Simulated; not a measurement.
# Ba2BiYF6, r2SCAN: a self-consistent calculation at fixed positions

Program: an electronic-structure code (development build), plane waves with its own PAW datasets. The cell is a known structure type with other elements put in, at an estimated volume. It was generated, and needn't be a real material.

## Input

Lengths are in Å, energies in eV and positions fractional. Keys for the starting density, mixing and convergence are left out.

```yaml
crystal:
  lattice:
    - [0.0, 4.483586, 4.483586]
    - [4.483586, 0.0, 4.483586]
    - [4.483586, 4.483586, 0.0]
  atoms:
    - { symbol: Ba, position: [0.25, 0.25, 0.25] }
    - { symbol: Ba, position: [0.75, 0.75, 0.75] }
    - { symbol: Bi, position: [0.0, 0.0, 0.0] }
    - { symbol: "Y", position: [0.5, 0.5, 0.5] }
    - { symbol: F, position: [0.754, 0.246, 0.246] }
    - { symbol: F, position: [0.246, 0.754, 0.246] }
    - { symbol: F, position: [0.246, 0.754, 0.754] }
    - { symbol: F, position: [0.754, 0.246, 0.754] }
    - { symbol: F, position: [0.246, 0.246, 0.754] }
    - { symbol: F, position: [0.754, 0.754, 0.246] }
kpoints:
  mp_grid: { grid: [4, 4, 4], shift: [0.0, 0.0, 0.0] }
magnetization:
  spin_polarized: false
scf:
  occupations: { method: methfessel_paxton, width: 0.1361 }
  lower_state_search: "off"
hamiltonian:
  pseudopotentials: { kind: paw }
  xc: r2scan
basis:
  ecutwfc: 500
```

## Result

- Free energy: -33064.4873 eV per cell, -3306.4487 eV per atom (its zero depends on the PAW datasets)
- Energy extrapolated to zero smearing: -33064.4838 eV per cell
- Valence electrons: 88
- k-points at the start of the run: 8
- Spin: not polarised

Electrons near each atom are the smooth valence density's integral over a sphere (radii in Å: Ba 1.40, Bi 1.40, Y 1.40, F 0.96). The spheres may overlap, only waves up to 11 Å⁻¹ are summed, and the values aren't ionic charges.

| Atom | Electrons |
|---|---|
| Ba 1 | 7.41 |
| Ba 2 | 7.41 |
| Bi 3 | 12.99 |
| Y 4 | 8.96 |
| F 5 | 6.76 |
| F 6 | 6.76 |
| F 7 | 6.76 |
| F 8 | 6.76 |
| F 9 | 6.76 |
| F 10 | 6.76 |

Long-wave Fourier components of the smooth valence density, as its integral over the cell times exp(-iG·r), in electrons:

| h k l | d, Å | Re | Im |
|---|---|---|---|
| 0 0 1 | 5.177 | 4.59 | 0.00 |
| 0 1 0 | 5.177 | 4.59 | 0.00 |
| 1 0 0 | 5.177 | 4.59 | 0.00 |
| 1 1 1 | 5.177 | 4.59 | 0.00 |
| 0 1 1 | 4.484 | 19.2 | 0.00 |
| 1 0 1 | 4.484 | 19.2 | 0.00 |
| 1 1 0 | 4.484 | 19.2 | 0.00 |
| 1 2 1 | 3.170 | 10.2 | 0.00 |
| 2 1 1 | 3.170 | 10.2 | 0.00 |
| 0 1 -1 | 3.170 | 10.2 | 0.00 |
| 1 0 -1 | 3.170 | 10.2 | 0.00 |
| 1 1 2 | 3.170 | 10.2 | 0.00 |
| 1 -1 0 | 3.170 | 10.2 | 0.00 |
| 0 1 2 | 2.704 | 2.09 | 0.00 |

This state isn't known to be the ground state.
